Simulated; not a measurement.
# GaMn3N, r2SCAN0: a self-consistent calculation at fixed positions

Program: an electronic-structure code (development build), plane waves with its own PAW datasets. The cell is strained, with displaced atoms. It was generated, and needn't be a real material.

## Input

Lengths are in Å, energies in eV and positions fractional. Keys for the starting density, mixing and convergence are left out.

```yaml
crystal:
  lattice:
    - [3.889762, 0.018484, 0.011487]
    - [0.018484, 3.888311, 0.013146]
    - [0.011487, 0.013146, 3.879607]
  atoms:
    - { symbol: Ga, position: [0.991185, 0.995961, 0.993652] }
    - { symbol: Mn, position: [0.996009, 0.493359, 0.491187], spin: 4.5 }
    - { symbol: Mn, position: [0.47926, 0.987105, 0.508027], spin: -4.5 }
    - { symbol: Mn, position: [0.506595, 0.481276, 0.006268], spin: 4.5 }
    - { symbol: "N", position: [0.491242, 0.494377, 0.505085] }
kpoints:
  mp_grid: { grid: [3, 3, 3], shift: [0, 0, 0] }
magnetization:
  spin_polarized: true
scf:
  occupations: { method: methfessel_paxton, width: 0.0289 }
hamiltonian:
  pseudopotentials: { kind: paw }
  xc: r2scan0
basis:
  ecutwfc: 500
```

## Result

The hybrid ran on the mesh above. Its free energy and density were then corrected to a 5×5×5 mesh, by adding the change that an r2SCAN run showed between the two meshes.

- Free energy: -15882.5121 eV per cell, -3176.5024 eV per atom (its zero depends on the PAW datasets)
- Valence electrons: 63
- k-points at the start of the run: 14
- Spin: collinear
- Total spin moment of the cell: about 3.3 μB

Electrons near each atom are the smooth valence density's integral over a sphere (radii in Å: Ga 1.40, Mn 1.40, N 1.02). The spheres may overlap, only waves up to 11 Å⁻¹ are summed, and the values aren't ionic charges. The spin moments are the program's own, from other spheres that don't overlap.

| Atom | Electrons | Spin moment, μB |
|---|---|---|
| Ga 1 | 12.38 | -0.15 |
| Mn 2 | 14.93 | 3.32 |
| Mn 3 | 14.92 | -3.47 |
| Mn 4 | 14.93 | 3.33 |
| N 5 | 5.34 | -0.04 |

Long-wave Fourier components of the smooth valence density, as the integral over the cell of the density times exp(-iG·r), in electrons:

| h k l | d, Å | Re | Im |
|---|---|---|---|
| 1 0 0 | 3.890 | -5.36 | -0.40 |
| 0 1 0 | 3.888 | -5.39 | -0.80 |
| 0 0 1 | 3.880 | -5.43 | 0.01 |
| 1 1 0 | 2.763 | 2.23 | -1.00 |
| 0 1 1 | 2.756 | 2.01 | 0.46 |
| 1 0 1 | 2.755 | 2.01 | 1.70 |
| 1 0 -1 | 2.739 | 1.84 | 2.50 |
| 0 1 -1 | 2.737 | 2.21 | -2.88 |
| 1 -1 0 | 2.737 | 1.92 | -1.56 |
| 1 1 1 | 2.260 | 30.1 | 3.45 |
| 1 1 -1 | 2.241 | 29.8 | 3.21 |
| 1 -1 -1 | 2.237 | 29.9 | -0.99 |
| 1 -1 1 | 2.236 | 29.8 | -0.79 |
| 2 0 0 | 1.945 | 30.5 | 2.62 |

This state isn't known to be the ground state. The atoms' spin moments are those before the correction to the finer mesh.
